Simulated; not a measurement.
# VO3Pb, PBE +U: a self-consistent calculation at fixed positions

Program: an electronic-structure code (development build), plane waves with its own PAW datasets. The cell is a known structure type with other elements put in, at an estimated volume. It was generated, and needn't be a real material.

## Input

Lengths are in Å, energies in eV and positions fractional. Keys for the starting density, mixing and convergence are left out.

```yaml
crystal:
  lattice:
    - [3.95934393, 0.0, 0.0]
    - [0.0, 3.95934393, 0.0]
    - [0.0, 0.0, 3.95934393]
  atoms:
    - { symbol: V, position: [0.0, 0.0, 0.0], spin: 1.0 }
    - { symbol: O, position: [0.5, 0.0, 0.0] }
    - { symbol: O, position: [0.0, 0.5, 0.0] }
    - { symbol: O, position: [0.0, 0.0, 0.5] }
    - { symbol: Pb, position: [0.5, 0.5, 0.5] }
kpoints:
  mp_grid: { grid: [5, 5, 5], shift: [0.5, 0.5, 0.5] }
magnetization:
  spin_polarized: true
scf:
  occupations: { method: fermi_dirac }
hamiltonian:
  pseudopotentials: { kind: paw }
  xc: pbe
  hubbard:
    projectors: all-electron-ortho-atomic
    sites: [{ species: V, l: d, u_eff: 3.02 }]
basis:
  ecutwfc: 420
```

## Result

- Free energy: -16520.0393 eV per cell, -3304.0079 eV per atom (its zero depends on the PAW datasets)
- Energy extrapolated to zero smearing: -16520.0261 eV per cell
- Valence electrons: 45
- k-points at the start of the run: 63 (the crystal's symmetry wasn't imposed)
- Spin: collinear
- Total spin moment of the cell: about 1.0 μB

Electrons near each atom are the smooth valence density's integral over a sphere (radii in Å: V 1.40, O 0.95, Pb 1.40). The spheres may overlap, only waves up to 11 Å⁻¹ are summed, and the values aren't ionic charges. The spin moments are the program's own, from other spheres that don't overlap.

| Atom | Electrons | Spin moment, μB |
|---|---|---|
| V 1 | 12.87 | 0.92 |
| O 2 | 5.66 | -0.05 |
| O 3 | 5.66 | -0.05 |
| O 4 | 5.66 | -0.05 |
| Pb 5 | 11.76 | 0.00 |

Eigenvalues of the Hubbard occupation matrices (spin up; spin down):

- V 1 3d: 0.28 0.28 0.33 0.33 0.94; 0.12 0.16 0.16 0.28 0.28

Long-wave Fourier components of the smooth valence density, as the integral over the cell of the density times exp(-iG·r), in electrons:

| h k l | d, Å | Re | Im |
|---|---|---|---|
| 0 0 1 | 3.959 | 5.36 | 0.00 |
| 0 1 0 | 3.959 | 5.36 | 0.00 |
| 1 0 0 | 3.959 | 5.36 | 0.00 |
| 0 1 1 | 2.800 | 10.4 | 0.00 |
| 0 1 -1 | 2.800 | 10.3 | 0.00 |
| 1 0 1 | 2.800 | 10.3 | 0.00 |
| 1 0 -1 | 2.800 | 10.4 | 0.00 |
| 1 1 0 | 2.800 | 10.4 | 0.00 |
| 1 -1 0 | 2.800 | 10.3 | 0.00 |
| 1 1 1 | 2.286 | -9.52 | 0.00 |
| 1 1 -1 | 2.286 | -9.52 | 0.00 |
| 1 -1 1 | 2.286 | -9.59 | 0.00 |
| 1 -1 -1 | 2.286 | -9.52 | 0.00 |
| 0 0 2 | 1.980 | 18.7 | 0.00 |

This state isn't known to be the ground state.
